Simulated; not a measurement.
# Eu3Os7P2, a composed functional +U: a self-consistent calculation at fixed positions

Program: an electronic-structure code (development build), plane waves with its own PAW datasets. The cell is a known structure type with other elements put in, then strained and with its atoms displaced. It was generated, and needn't be a real material.

## Input

Lengths are in Å, energies in eV and positions fractional. Keys for the starting density, mixing and convergence are left out.

```yaml
crystal:
  lattice:
    - [5.584441, -0.068651, -0.02936]
    - [-2.851674, 5.003961, -0.036058]
    - [-2.852431, 1.610267, 7.498299]
  atoms:
    - { symbol: Eu, position: [0.140013, 0.853771, 0.43368] }
    - { symbol: Eu, position: [0.856065, 0.143257, 0.570046] }
    - { symbol: Eu, position: [0.011536, 0.001887, 0.993087] }
    - { symbol: Os, position: [0.554198, 0.433767, 0.192385] }
    - { symbol: Os, position: [0.5674, 0.931382, 0.19647] }
    - { symbol: Os, position: [0.075915, 0.449259, 0.193858] }
    - { symbol: Os, position: [0.44197, 0.578111, 0.795293] }
    - { symbol: Os, position: [0.937655, 0.57625, 0.803335] }
    - { symbol: Os, position: [0.435071, 0.067481, 0.807772] }
    - { symbol: Os, position: [0.505635, 0.508718, 0.500167] }
    - { symbol: P, position: [0.325853, 0.66672, 0.992026] }
    - { symbol: P, position: [0.670154, 0.332772, 0.007232] }
kpoints:
  mp_grid: { grid: [4, 4, 3], shift: [0.5, 0.5, 0.0] }
magnetization:
  spin_polarized: false
scf:
  occupations: { method: fermi_dirac }
hamiltonian:
  pseudopotentials: { kind: paw }
  xc: { exchange: r2scan, correlation: pbesol }
  hubbard:
    projectors: all-electron-ortho-atomic
    sites: [{ species: Eu, l: f, u_eff: 7.4 }]
basis:
  ecutwfc: 500
```

## Result

- Free energy: -107747.4166 eV per cell, -8978.9514 eV per atom (its zero depends on the PAW datasets)
- Energy extrapolated to zero smearing: -107747.2140 eV per cell
- Valence electrons: 173
- k-points at the start of the run: 24
- Spin: not polarised

Electrons near each atom are the smooth valence density's integral over a sphere (radii in Å: Eu 1.40, Os 1.40, P 1.39). The spheres may overlap, only waves up to 11 Å⁻¹ are summed, and the values aren't ionic charges.

| Atom | Electrons |
|---|---|
| Eu 1 | 14.62 |
| Eu 2 | 14.62 |
| Eu 3 | 14.73 |
| Os 4 | 15.30 |
| Os 5 | 15.24 |
| Os 6 | 15.38 |
| Os 7 | 15.22 |
| Os 8 | 15.39 |
| Os 9 | 15.28 |
| Os 10 | 14.67 |
| P 11 | 7.13 |
| P 12 | 6.86 |

Eigenvalues of the Hubbard occupation matrices (for one spin):

- Eu 1 4f: 0.01 0.01 0.01 0.01 1.00 1.00 1.00
- Eu 2 4f: 0.00 0.01 0.01 0.01 1.00 1.00 1.00
- Eu 3 4f: 0.00 0.01 0.01 0.01 1.00 1.00 1.00

Long-wave Fourier components of the smooth valence density, as its integral over the cell times exp(-iG·r), in electrons:

| h k l | d, Å | Re | Im |
|---|---|---|---|
| 0 0 1 | 7.499 | 10.5 | 1.32 |
| 0 1 0 | 4.873 | -10.0 | 3.54 |
| 1 -1 -1 | 4.804 | -11.1 | -1.89 |
| 1 0 0 | 4.691 | -10.3 | -1.43 |
| 0 1 1 | 4.509 | -0.97 | 0.72 |
| 1 -1 0 | 4.508 | -0.15 | -0.19 |
| 1 0 -1 | 4.460 | 0.13 | -2.66 |
| 0 1 -1 | 3.763 | 2.26 | -2.02 |
| 0 0 2 | 3.749 | -9.29 | -0.59 |
| 1 -1 -2 | 3.701 | -0.99 | -1.86 |
| 1 0 1 | 3.623 | 0.06 | -0.69 |
| 1 -1 1 | 3.321 | 3.37 | -1.02 |
| 1 0 -2 | 3.321 | 5.09 | -1.48 |
| 0 1 2 | 3.300 | 3.49 | 1.39 |

This state isn't known to be the ground state.
